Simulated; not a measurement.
# O6B2Sc2, PBE: a self-consistent calculation at fixed positions

Program: an electronic-structure code (development build), plane waves with its own PAW datasets. The cell is disordered. It was generated, and needn't be a real material.

## Input

Lengths are in Å, energies in eV and positions fractional. Keys for the starting density, mixing and convergence are left out.

```yaml
crystal:
  lattice:
    - [4.662355, -0.754319, 0.278281]
    - [-0.13705, 4.220853, 0.356815]
    - [0.267045, 0.059185, 5.134268]
  atoms:
    - { symbol: O, position: [0.627354, 0.789073, 0.446819] }
    - { symbol: O, position: [0.339949, 0.50244, 0.384528] }
    - { symbol: O, position: [0.95886, 0.816644, 0.054913] }
    - { symbol: O, position: [0.906638, 0.379383, 0.633317] }
    - { symbol: O, position: [0.561436, 0.310638, 0.55738] }
    - { symbol: O, position: [0.045644, 0.394231, 0.221157] }
    - { symbol: B, position: [0.670892, 0.438005, 0.193269] }
    - { symbol: B, position: [0.279374, 0.454048, 0.762958] }
    - { symbol: Sc, position: [0.124439, 0.936825, 0.526211] }
    - { symbol: Sc, position: [0.489088, 0.929538, 0.991446] }
kpoints:
  mp_grid: { grid: [4, 4, 4], shift: [0.5, 0.5, 0.0] }
magnetization:
  spin_polarized: false
scf:
  occupations: { method: fermi_dirac }
  lower_state_search: "off"
hamiltonian:
  pseudopotentials: { kind: paw }
  xc: pbe
basis:
  ecutwfc: 420
```

## Result

- Free energy: -7972.0310 eV per cell, -797.2031 eV per atom (its zero depends on the PAW datasets)
- Energy extrapolated to zero smearing: -7971.9674 eV per cell
- Valence electrons: 64
- k-points at the start of the run: 32
- Spin: not polarised

Electrons near each atom are the smooth valence density's integral over a sphere (radii in Å: O 0.95, B 1.15, Sc 1.40). The spheres may overlap, only waves up to 11 Å⁻¹ are summed, and the values aren't ionic charges.

| Atom | Electrons |
|---|---|
| O 1 | 5.54 |
| O 2 | 5.64 |
| O 3 | 5.49 |
| O 4 | 5.53 |
| O 5 | 5.61 |
| O 6 | 5.49 |
| B 7 | 2.54 |
| B 8 | 2.47 |
| Sc 9 | 9.47 |
| Sc 10 | 9.42 |

Long-wave Fourier components of the smooth valence density, as the integral over the cell of the density times exp(-iG·r), in electrons:

| h k l | d, Å | Re | Im |
|---|---|---|---|
| 0 0 1 | 5.077 | -10.4 | -4.45 |
| 1 0 0 | 4.611 | -0.36 | -2.41 |
| 0 1 0 | 4.136 | -0.45 | 3.53 |
| 1 0 1 | 3.654 | -1.98 | 0.97 |
| 1 -1 0 | 3.435 | -2.59 | 0.35 |
| 0 1 1 | 3.407 | 9.82 | 8.93 |
| 1 0 -1 | 3.214 | 1.04 | 2.80 |
| 0 1 -1 | 3.038 | 3.20 | 1.70 |
| 1 -1 -1 | 2.847 | -12.0 | 5.54 |
| 1 -1 1 | 2.843 | -0.91 | -1.20 |
| 1 1 0 | 2.814 | -1.50 | -1.74 |
| 1 1 1 | 2.645 | -7.26 | 5.48 |
| 0 0 2 | 2.538 | 14.5 | -5.67 |
| 1 0 2 | 2.355 | -2.84 | -8.31 |

This state isn't known to be the ground state.
